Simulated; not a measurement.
# Ni2As4, PBE with spin-orbit coupling: a self-consistent calculation at fixed positions

Program: an electronic-structure code (development build), plane waves with its own PAW datasets. The cell is a known structure type with other elements put in, then strained and with its atoms displaced. It was generated, and needn't be a real material.

## Input

Lengths are in Å, energies in eV and positions fractional. Keys for the starting density, mixing and convergence are left out.

```yaml
crystal:
  lattice:
    - [5.391326, -0.062166, 0.119464]
    - [-0.071006, 6.224999, 0.070119]
    - [0.066166, 0.034001, 2.975449]
  atoms:
    - { symbol: Ni, position: [0.008377, 0.03502, 0.016899] }
    - { symbol: Ni, position: [0.553213, 0.508267, 0.484792] }
    - { symbol: As, position: [0.158686, 0.359585, 0.947584] }
    - { symbol: As, position: [0.83417, 0.614966, 0.083302] }
    - { symbol: As, position: [0.66357, 0.130054, 0.576812] }
    - { symbol: As, position: [0.343751, 0.83465, 0.481219] }
kpoints:
  mp_grid: { grid: [4, 3, 6], shift: [0.5, 0.5, 0.0] }
magnetization:
  noncollinear: true
  spin_orbit: true
scf:
  occupations: { method: fermi_dirac }
hamiltonian:
  pseudopotentials: { kind: paw_fr }
  xc: pbe
basis:
  ecutwfc: 420
```

## Result

- Free energy: -31104.5941 eV per cell, -5184.0990 eV per atom (its zero depends on the PAW datasets)
- Energy extrapolated to zero smearing: -31104.5282 eV per cell
- Valence electrons: 96
- k-points at the start of the run: 36
- Spin: spinor wavefunctions, with every site's spin moment under 0.01 μB

Electrons near each atom are the smooth valence density's integral over a sphere (radii in Å: Ni 1.38, As 1.40). The spheres may overlap, only waves up to 11 Å⁻¹ are summed, and the values aren't ionic charges.

| Atom | Electrons |
|---|---|
| Ni 1 | 17.81 |
| Ni 2 | 18.23 |
| As 3 | 14.19 |
| As 4 | 14.51 |
| As 5 | 14.04 |
| As 6 | 13.99 |

Long-wave Fourier components of the smooth valence density, as the integral over the cell of the density times exp(-iG·r), in electrons:

| h k l | d, Å | Re | Im |
|---|---|---|---|
| 0 1 0 | 6.223 | -2.98 | -2.50 |
| 1 0 0 | 5.386 | 0.57 | 5.15 |
| 1 -1 0 | 4.121 | 12.4 | 1.09 |
| 1 1 0 | 4.026 | 14.3 | -11.5 |
| 0 2 0 | 3.111 | 19.9 | -8.78 |
| 0 0 1 | 2.973 | -0.66 | -1.07 |
| 1 -2 0 | 2.722 | -28.7 | 13.1 |
| 0 1 1 | 2.707 | 12.6 | -3.00 |
| 2 0 0 | 2.693 | 6.56 | -9.39 |
| 1 2 0 | 2.667 | 32.1 | 5.68 |
| 0 1 -1 | 2.658 | -5.78 | -10.7 |
| 1 0 1 | 2.653 | 45.0 | -7.16 |
| 1 0 -1 | 2.555 | 39.4 | -2.18 |
| 2 -1 0 | 2.493 | 27.0 | 6.73 |

This state isn't known to be the ground state.
